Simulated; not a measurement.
# NdO6C3H3, PBE: a self-consistent calculation at fixed positions

Program: an electronic-structure code (development build), plane waves with its own PAW datasets. The cell is strained, with displaced atoms. It was generated, and needn't be a real material.

## Input

Lengths are in Å, energies in eV and positions fractional. Keys for the starting density, mixing and convergence are left out.

```yaml
crystal:
  lattice:
    - [5.199398, 3.072343, 1.23373]
    - [-5.262052, 3.112907, 1.387117]
    - [0.003803, -6.273085, 1.508683]
  atoms:
    - { symbol: Nd, position: [0.797265, 0.796977, 0.797688] }
    - { symbol: O, position: [0.211618, 0.212288, 0.46374] }
    - { symbol: O, position: [0.46521, 0.212727, 0.211936] }
    - { symbol: O, position: [0.213252, 0.466029, 0.213361] }
    - { symbol: O, position: [0.920074, 0.516938, 0.917121] }
    - { symbol: O, position: [0.911555, 0.909751, 0.513599] }
    - { symbol: O, position: [0.51122, 0.914501, 0.915165] }
    - { symbol: C, position: [0.183949, 0.642455, 0.183165] }
    - { symbol: C, position: [0.190081, 0.184981, 0.649221] }
    - { symbol: C, position: [0.645678, 0.187717, 0.190869] }
    - { symbol: H, position: [0.417507, 0.934038, 0.413108] }
    - { symbol: H, position: [0.409497, 0.408544, 0.926572] }
    - { symbol: H, position: [0.924767, 0.410966, 0.410738] }
kpoints:
  mp_grid: { grid: [5, 5, 5], shift: [0.5, 0.5, 0.5] }
magnetization:
  spin_polarized: false
scf:
  occupations: { method: fermi_dirac }
  lower_state_search: "off"
hamiltonian:
  pseudopotentials: { kind: paw }
  xc: pbe
basis:
  ecutwfc: 420
```

## Result

- Free energy: -11537.5130 eV per cell, -887.5010 eV per atom (its zero depends on the PAW datasets)
- Energy extrapolated to zero smearing: -11537.1949 eV per cell
- Valence electrons: 65
- k-points at the start of the run: 63
- Spin: not polarised

Electrons near each atom are the smooth valence density's integral over a sphere (radii in Å: Nd 1.40, O 0.95, C 1.06, H 0.66). The spheres may overlap, only waves up to 11 Å⁻¹ are summed, and the values aren't ionic charges.

| Atom | Electrons |
|---|---|
| Nd 1 | 11.35 |
| O 2 | 5.86 |
| O 3 | 6.00 |
| O 4 | 5.96 |
| O 5 | 5.99 |
| O 6 | 5.93 |
| O 7 | 5.90 |
| C 8 | 5.61 |
| C 9 | 5.28 |
| C 10 | 5.56 |
| H 11 | 0.87 |
| H 12 | 0.91 |
| H 13 | 0.95 |

Long-wave Fourier components of the smooth valence density, as the integral over the cell of the density times exp(-iG·r), in electrons:

| h k l | d, Å | Re | Im |
|---|---|---|---|
| 0 1 -1 | 5.378 | 8.72 | -0.07 |
| 1 0 -1 | 5.338 | 8.57 | -0.34 |
| 1 -1 0 | 5.229 | 8.37 | -0.17 |
| 0 0 1 | 3.836 | 3.43 | -0.60 |
| 0 1 0 | 3.768 | 3.20 | -0.34 |
| 1 0 0 | 3.694 | 3.24 | -0.71 |
| 1 -1 -1 | 3.128 | -14.6 | -8.98 |
| 1 1 -2 | 3.120 | -7.15 | -1.25 |
| 1 -1 1 | 3.059 | -14.3 | 8.81 |
| 1 -2 1 | 3.054 | -6.73 | -1.15 |
| 2 -1 -1 | 3.032 | -6.81 | 1.69 |
| 1 1 -1 | 3.031 | -14.1 | 8.66 |
| 1 0 -2 | 2.744 | 12.2 | -0.91 |
| 0 1 -2 | 2.725 | 11.9 | -0.63 |

This state isn't known to be the ground state. Spin polarisation was switched off, and a magnetic state may lie much lower.
